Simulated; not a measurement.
# N2Y2, a composed functional: a self-consistent calculation at fixed positions

Program: an electronic-structure code (development build), plane waves with its own PAW datasets. The cell is strained, with displaced atoms. It was generated, and needn't be a real material.

## Input

Lengths are in Å, energies in eV and positions fractional. Keys for the starting density, mixing and convergence are left out.

```yaml
crystal:
  lattice:
    - [-2.452263, 4.836061, 2.395879]
    - [2.404963, -0.037333, 2.423245]
    - [2.457154, 2.465238, -0.089524]
  atoms:
    - { symbol: "N", position: [0.979949, 0.916111, 0.056697] }
    - { symbol: "N", position: [0.506773, 0.441861, 0.037609] }
    - { symbol: "Y", position: [0.265567, 0.71368, 0.516104] }
    - { symbol: "Y", position: [0.763949, 0.225845, 0.488233] }
kpoints:
  mp_grid: { grid: [2, 4, 4], shift: [0, 0, 0] }
magnetization:
  spin_polarized: false
scf:
  occupations: { method: fermi_dirac }
hamiltonian:
  pseudopotentials: { kind: paw }
  xc:
    exchange: pbe
    correlation: pbe
    exx: { coeff: 0.485, omega: 0.275 }
basis:
  ecutwfc: 420
```

## Result

The hybrid ran on the mesh above. Its free energy and density were then corrected to a 3×6×6 mesh, by adding the change that a PBE run showed between the two meshes.

- Free energy: -8481.6030 eV per cell, -2120.4008 eV per atom (its zero depends on the PAW datasets)
- Valence electrons: 32
- k-points at the start of the run: 20
- Spin: not polarised

Electrons near each atom are the smooth valence density's integral over a sphere (radii in Å: N 1.02, Y 1.40). The spheres may overlap, only waves up to 11 Å⁻¹ are summed, and the values aren't ionic charges.

| Atom | Electrons |
|---|---|
| N 1 | 4.91 |
| N 2 | 4.90 |
| Y 3 | 8.90 |
| Y 4 | 9.05 |

Long-wave Fourier components of the smooth valence density, as its integral over the cell times exp(-iG·r), in electrons:

| h k l | d, Å | Re | Im |
|---|---|---|---|
| 1 0 0 | 5.617 | -0.12 | 0.84 |
| 1 0 1 | 3.006 | 1.01 | 0.04 |
| 0 1 0 | 2.969 | -0.64 | 0.43 |
| 0 1 1 | 2.921 | -0.52 | 0.08 |
| 0 0 1 | 2.910 | -3.44 | -1.92 |
| 1 -1 0 | 2.829 | -3.19 | 0.06 |
| 2 0 0 | 2.809 | -2.96 | 2.37 |
| 1 1 1 | 2.773 | -3.08 | 0.46 |
| 1 1 0 | 2.459 | 13.2 | 3.55 |
| 2 0 1 | 2.449 | 13.6 | -2.83 |
| 1 -1 -1 | 2.442 | 13.5 | -2.73 |
| 1 0 -1 | 2.301 | -0.85 | 0.73 |
| 2 -1 0 | 2.237 | 0.47 | 0.27 |
| 2 1 1 | 2.201 | 0.20 | 0.88 |

This state isn't known to be the ground state.
